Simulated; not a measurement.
# Os2LaSi2, a composed functional: a self-consistent calculation at fixed positions

Program: an electronic-structure code (development build), plane waves with its own PAW datasets. The cell is a crystal's, with a point defect. It was generated, and needn't be a real material.

## Input

Lengths are in Å, energies in eV and positions fractional. Keys for the starting density, mixing and convergence are left out.

```yaml
crystal:
  lattice:
    - [0.016182, 4.159846, 0.008689]
    - [4.18456, 0.016182, 0.014343]
    - [2.08319, 2.077606, -4.968035]
  atoms:
    - { symbol: Os, position: [0.762108, 0.260544, 0.492741] }
    - { symbol: La, position: [0.243112, 0.751041, 0.500758] }
    - { symbol: Si, position: [0.383776, 0.378507, 0.252758] }
    - { symbol: Si, position: [0.625307, 0.622028, 0.755969] }
    - { symbol: Os, position: [0.012155, 0.009489, 0.98745] }
kpoints:
  mp_grid: { grid: [5, 5, 4], shift: [0.0, 0.0, 0.0] }
magnetization:
  spin_polarized: false
scf:
  occupations: { method: fermi_dirac }
  lower_state_search: "off"
hamiltonian:
  pseudopotentials: { kind: paw }
  xc: { exchange: { pbe: 0.54, rpw86: 0.46 }, correlation: lyp }
basis:
  ecutwfc: 420
```

## Result

- Free energy: -30358.1140 eV per cell, -6071.6228 eV per atom (its zero depends on the PAW datasets)
- Energy extrapolated to zero smearing: -30358.0366 eV per cell
- Valence electrons: 51
- k-points at the start of the run: 51
- Spin: not polarised

Electrons near each atom are the smooth valence density's integral over a sphere (radii in Å: Os 1.40, La 1.40, Si 1.40). The spheres may overlap, only waves up to 11 Å⁻¹ are summed, and the values aren't ionic charges.

| Atom | Electrons |
|---|---|
| Os 1 | 15.13 |
| La 2 | 9.04 |
| Si 3 | 4.06 |
| Si 4 | 3.95 |
| Os 5 | 14.43 |

Long-wave Fourier components of the smooth valence density, as its integral over the cell times exp(-iG·r), in electrons:

| h k l | d, Å | Re | Im |
|---|---|---|---|
| 0 0 1 | 4.979 | -7.46 | 0.47 |
| 0 1 0 | 3.867 | 7.78 | -6.03 |
| 0 1 1 | 3.848 | 8.76 | 5.67 |
| 1 0 0 | 3.844 | 9.58 | 4.56 |
| 1 0 1 | 3.833 | 8.04 | -5.19 |
| 1 1 1 | 2.962 | -1.86 | 0.10 |
| 1 -1 0 | 2.939 | -1.86 | -0.32 |
| 0 1 -1 | 2.609 | 9.54 | 3.56 |
| 1 0 -1 | 2.600 | 7.50 | -5.82 |
| 0 1 2 | 2.592 | 8.88 | -3.94 |
| 1 0 2 | 2.589 | 8.62 | 5.19 |
| 1 1 0 | 2.554 | 17.8 | -1.98 |
| 1 1 2 | 2.537 | 17.6 | -0.14 |
| 1 -1 1 | 2.533 | 17.6 | 0.86 |

This state isn't known to be the ground state.
